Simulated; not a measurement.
# N3Ca3B, PBE: a self-consistent calculation at fixed positions

Program: an electronic-structure code (development build), plane waves with its own PAW datasets. The cell is strained, with displaced atoms. It was generated, and needn't be a real material.

## Input

Lengths are in Å, energies in eV and positions fractional. Keys for the starting density, mixing and convergence are left out.

```yaml
crystal:
  lattice:
    - [3.560193, 0.009317, 0.048771]
    - [0.009317, 3.455184, -0.004113]
    - [0.11286, -0.009517, 8.604639]
  atoms:
    - { symbol: "N", position: [0.993401, 0.012668, 0.331701] }
    - { symbol: "N", position: [0.998487, 0.005315, 0.666511] }
    - { symbol: Ca, position: [0.49858, 0.49932, 0.275916] }
    - { symbol: Ca, position: [0.500886, 0.498489, 0.728425] }
    - { symbol: "N", position: [0.497444, 0.512703, 0.998412] }
    - { symbol: Ca, position: [0.992148, 0.990625, 0.003866] }
    - { symbol: B, position: [0.004319, 0.997828, 0.500069] }
kpoints:
  mp_grid: { grid: [5, 5, 2], shift: [0.0, 0.0, 0.5] }
magnetization:
  spin_polarized: false
scf:
  occupations: { method: fermi_dirac }
  lower_state_search: "off"
hamiltonian:
  pseudopotentials: { kind: paw }
  xc: pbe
basis:
  ecutwfc: 420
```

## Result

- Free energy: -6765.5463 eV per cell, -966.5066 eV per atom (its zero depends on the PAW datasets)
- Energy extrapolated to zero smearing: -6765.5412 eV per cell
- Valence electrons: 48
- k-points at the start of the run: 25
- Spin: not polarised

Electrons near each atom are the smooth valence density's integral over a sphere (radii in Å: N 1.02, Ca 1.40, B 1.15). The spheres may overlap, only waves up to 11 Å⁻¹ are summed, and the values aren't ionic charges.

| Atom | Electrons |
|---|---|
| N 1 | 4.96 |
| N 2 | 4.97 |
| Ca 3 | 8.60 |
| Ca 4 | 8.61 |
| N 5 | 4.75 |
| Ca 6 | 8.61 |
| B 7 | 3.75 |

Long-wave Fourier components of the smooth valence density, as the integral over the cell of the density times exp(-iG·r), in electrons:

| h k l | d, Å | Re | Im |
|---|---|---|---|
| 0 0 1 | 8.602 | 3.93 | -0.16 |
| 0 0 2 | 4.301 | -4.55 | 0.06 |
| 1 0 0 | 3.559 | -0.99 | 0.39 |
| 0 1 0 | 3.455 | -1.01 | 0.18 |
| 1 0 1 | 3.320 | -1.21 | -0.05 |
| 1 0 -1 | 3.258 | -1.22 | 0.41 |
| 0 1 -1 | 3.209 | -1.02 | 1.09 |
| 0 1 1 | 3.204 | -1.25 | 0.64 |
| 0 0 3 | 2.867 | 19.5 | -0.36 |
| 1 0 2 | 2.779 | 9.86 | -0.52 |
| 1 0 -2 | 2.707 | 9.76 | 0.74 |
| 0 1 -2 | 2.697 | 9.56 | 1.44 |
| 0 1 2 | 2.691 | 9.80 | 0.18 |
| 1 1 0 | 2.486 | 23.7 | 0.20 |

This state isn't known to be the ground state.
